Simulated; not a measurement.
# Os4Se8, r2SCAN: a self-consistent calculation at fixed positions

Program: an electronic-structure code (development build), plane waves with its own PAW datasets. The cell is strained, with displaced atoms. It was generated, and needn't be a real material.

## Input

Lengths are in Å, energies in eV and positions fractional. Keys for the starting density, mixing and convergence are left out.

```yaml
crystal:
  lattice:
    - [5.964354, -0.042982, 0.046688]
    - [-0.042982, 5.871416, -0.010884]
    - [0.046688, -0.010884, 5.976145]
  atoms:
    - { symbol: Os, position: [0.986472, 0.0067, 0.96547] }
    - { symbol: Os, position: [0.503566, 0.998339, 0.492293] }
    - { symbol: Os, position: [0.511884, 0.500178, 0.000551] }
    - { symbol: Os, position: [0.988567, 0.512646, 0.495954] }
    - { symbol: Se, position: [0.42317, 0.348861, 0.34138] }
    - { symbol: Se, position: [0.109407, 0.616085, 0.888361] }
    - { symbol: Se, position: [0.904455, 0.113665, 0.591436] }
    - { symbol: Se, position: [0.606207, 0.901668, 0.131698] }
    - { symbol: Se, position: [0.643999, 0.590688, 0.602543] }
    - { symbol: Se, position: [0.858185, 0.406866, 0.112291] }
    - { symbol: Se, position: [0.124122, 0.889738, 0.373114] }
    - { symbol: Se, position: [0.372691, 0.116387, 0.86941] }
kpoints:
  mp_grid: { grid: [3, 3, 3], shift: [0.5, 0.0, 0.0] }
magnetization:
  spin_polarized: false
scf:
  occupations: { method: fermi_dirac }
  lower_state_search: "off"
hamiltonian:
  pseudopotentials: { kind: paw }
  xc: r2scan
basis:
  ecutwfc: 500
```

## Result

- Free energy: -89415.3441 eV per cell, -7451.2787 eV per atom (its zero depends on the PAW datasets)
- Energy extrapolated to zero smearing: -89415.3352 eV per cell
- Valence electrons: 192
- k-points at the start of the run: 14
- Spin: not polarised

Electrons near each atom are the smooth valence density's integral over a sphere (radii in Å: Os 1.40, Se 1.40). The spheres may overlap, only waves up to 11 Å⁻¹ are summed, and the values aren't ionic charges.

| Atom | Electrons |
|---|---|
| Os 1 | 15.05 |
| Os 2 | 15.26 |
| Os 3 | 15.31 |
| Os 4 | 15.23 |
| Se 5 | 15.58 |
| Se 6 | 15.35 |
| Se 7 | 15.51 |
| Se 8 | 15.46 |
| Se 9 | 15.54 |
| Se 10 | 15.54 |
| Se 11 | 15.42 |
| Se 12 | 15.36 |

Long-wave Fourier components of the smooth valence density, as the integral over the cell of the density times exp(-iG·r), in electrons:

| h k l | d, Å | Re | Im |
|---|---|---|---|
| 0 0 1 | 5.976 | -0.27 | -4.02 |
| 1 0 0 | 5.963 | -0.75 | 6.76 |
| 0 1 0 | 5.871 | 1.15 | -3.06 |
| 1 0 1 | 4.254 | 0.45 | 5.61 |
| 1 -1 0 | 4.214 | -1.02 | -16.1 |
| 0 1 -1 | 4.195 | -3.73 | -0.15 |
| 1 0 -1 | 4.189 | -4.82 | -12.3 |
| 0 1 1 | 4.181 | -5.19 | 0.61 |
| 1 1 0 | 4.154 | -0.33 | -3.12 |
| 1 -1 1 | 3.466 | 1.19 | 6.28 |
| 1 1 1 | 3.424 | 5.89 | 3.96 |
| 1 -1 -1 | 3.422 | 5.01 | -0.43 |
| 1 1 -1 | 3.397 | 0.58 | 4.20 |
| 0 0 2 | 2.988 | 40.2 | 5.60 |

This state isn't known to be the ground state.
